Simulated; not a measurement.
# SbAg3, PBE: a self-consistent calculation at fixed positions

Program: an electronic-structure code (development build), plane waves with its own PAW datasets. The cell is strained, with displaced atoms. It was generated, and needn't be a real material.

## Input

Lengths are in Å, energies in eV and positions fractional. Keys for the starting density, mixing and convergence are left out.

```yaml
crystal:
  lattice:
    - [4.781641, 0.005713, 0.025428]
    - [0.003536, 2.958326, 0.015177]
    - [0.027552, 0.026569, 5.16646]
  atoms:
    - { symbol: Sb, position: [0.990347, 0.961183, 0.963814] }
    - { symbol: Ag, position: [0.523888, 0.462325, 0.215406] }
    - { symbol: Ag, position: [0.015347, 0.52329, 0.521644] }
    - { symbol: Ag, position: [0.523652, 0.995166, 0.674376] }
kpoints:
  mp_grid: { grid: [4, 6, 4], shift: [0.0, 0.5, 0.0] }
magnetization:
  spin_polarized: false
scf:
  occupations: { method: fermi_dirac }
  lower_state_search: "off"
hamiltonian:
  pseudopotentials: { kind: paw }
  xc: pbe
basis:
  ecutwfc: 420
```

## Result

- Free energy: -29255.2001 eV per cell, -7313.8000 eV per atom (its zero depends on the PAW datasets)
- Energy extrapolated to zero smearing: -29255.1744 eV per cell
- Valence electrons: 72
- k-points at the start of the run: 48
- Spin: not polarised

Electrons near each atom are the smooth valence density's integral over a sphere (radii in Å: Sb 1.40, Ag 1.40). The spheres may overlap, only waves up to 11 Å⁻¹ are summed, and the values aren't ionic charges.

| Atom | Electrons |
|---|---|
| Sb 1 | 13.22 |
| Ag 2 | 18.09 |
| Ag 3 | 18.19 |
| Ag 4 | 18.17 |

Long-wave Fourier components of the smooth valence density, as its integral over the cell times exp(-iG·r), in electrons:

| h k l | d, Å | Re | Im |
|---|---|---|---|
| 0 0 1 | 5.166 | -8.30 | 3.53 |
| 1 0 0 | 4.781 | -3.93 | 3.93 |
| 1 0 1 | 3.528 | -0.45 | 6.78 |
| 1 0 -1 | 3.491 | -0.95 | -3.91 |
| 0 1 0 | 2.958 | -3.51 | 1.39 |
| 0 0 2 | 2.583 | 1.09 | -13.4 |
| 0 1 1 | 2.579 | 7.29 | 20.1 |
| 0 1 -1 | 2.556 | 14.2 | -21.0 |
| 1 1 0 | 2.518 | -3.32 | 7.11 |
| 1 -1 0 | 2.513 | -4.07 | -4.09 |
| 2 0 0 | 2.391 | 37.0 | -7.23 |
| 1 0 2 | 2.283 | 31.4 | 9.57 |
| 1 1 1 | 2.276 | 21.3 | -18.7 |
| 1 -1 -1 | 2.263 | 27.2 | 14.9 |

This state isn't known to be the ground state.
